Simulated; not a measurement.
# Sn2Er2F12, a composed functional: a self-consistent calculation at fixed positions

Program: an electronic-structure code (development build), plane waves with its own PAW datasets. The cell is a known structure type with other elements put in, at an estimated volume. It was generated, and needn't be a real material.

## Input

Lengths are in Å, energies in eV and positions fractional. Keys for the starting density, mixing and convergence are left out.

```yaml
crystal:
  lattice:
    - [6.83233, 0.0, 0.0]
    - [0.0, 5.425337, 0.0]
    - [-2.966601, 0.0, 6.58899]
  atoms:
    - { symbol: Sn, position: [0.75, 0.031, 0.25] }
    - { symbol: Sn, position: [0.25, 0.969, 0.75] }
    - { symbol: Er, position: [0.75, 0.48265, 0.75] }
    - { symbol: Er, position: [0.25, 0.51735, 0.25] }
    - { symbol: F, position: [0.6795, 0.205, 0.9173] }
    - { symbol: F, position: [0.8205, 0.205, 0.5827] }
    - { symbol: F, position: [0.3205, 0.795, 0.0827] }
    - { symbol: F, position: [0.1795, 0.795, 0.4173] }
    - { symbol: F, position: [0.9184, 0.6849, 0.0332] }
    - { symbol: F, position: [0.5816, 0.6849, 0.4668] }
    - { symbol: F, position: [0.0816, 0.3151, 0.9668] }
    - { symbol: F, position: [0.4184, 0.3151, 0.5332] }
    - { symbol: F, position: [0.5101, 0.6842, 0.8082] }
    - { symbol: F, position: [0.9899, 0.6842, 0.6918] }
    - { symbol: F, position: [0.4899, 0.3158, 0.1918] }
    - { symbol: F, position: [0.0101, 0.3158, 0.3082] }
kpoints:
  mp_grid: { grid: [3, 4, 3], shift: [0.5, 0.5, 0.5] }
magnetization:
  spin_polarized: false
scf:
  occupations: { method: fermi_dirac }
  lower_state_search: "off"
hamiltonian:
  pseudopotentials: { kind: paw }
  xc: { exchange: { slater: 0.14, pbe: 0.86 }, correlation: lyp }
basis:
  ecutwfc: 420
```

## Result

- Free energy: -45735.9407 eV per cell, -2858.4963 eV per atom (its zero depends on the PAW datasets)
- Energy extrapolated to zero smearing: -45735.2717 eV per cell
- Valence electrons: 156
- k-points at the start of the run: 10
- Spin: not polarised

Electrons near each atom are the smooth valence density's integral over a sphere (radii in Å: Sn 1.40, Er 1.40, F 0.96). The spheres may overlap, only waves up to 11 Å⁻¹ are summed, and the values aren't ionic charges.

| Atom | Electrons |
|---|---|
| Sn 1 | 11.75 |
| Sn 2 | 11.75 |
| Er 3 | 20.13 |
| Er 4 | 20.13 |
| F 5 | 6.67 |
| F 6 | 6.67 |
| F 7 | 6.67 |
| F 8 | 6.67 |
| F 9 | 6.67 |
| F 10 | 6.67 |
| F 11 | 6.67 |
| F 12 | 6.67 |
| F 13 | 6.68 |
| F 14 | 6.68 |
| F 15 | 6.68 |
| F 16 | 6.68 |

Long-wave Fourier components of the smooth valence density, as its integral over the cell times exp(-iG·r), in electrons:

| h k l | d, Å | Re | Im |
|---|---|---|---|
| 1 0 -1 | 5.893 | 29.2 | 0.00 |
| 0 1 0 | 5.425 | -28.8 | 0.00 |
| 0 1 1 | 4.188 | -4.78 | 0.00 |
| 0 1 -1 | 4.188 | 4.78 | 0.00 |
| 1 1 0 | 4.091 | 16.3 | 0.00 |
| 1 -1 0 | 4.091 | -16.3 | 0.00 |
| 1 1 -1 | 3.991 | -55.9 | 0.00 |
| 1 -1 -1 | 3.991 | -55.9 | 0.00 |
| 1 0 1 | 3.812 | -20.6 | 0.00 |
| 0 0 2 | 3.295 | -31.9 | 0.00 |
| 1 1 1 | 3.119 | 35.6 | 0.00 |
| 1 -1 1 | 3.119 | 35.6 | 0.00 |
| 2 0 0 | 3.115 | -26.2 | 0.00 |
| 1 1 -2 | 2.990 | -17.3 | 0.00 |

This state isn't known to be the ground state.
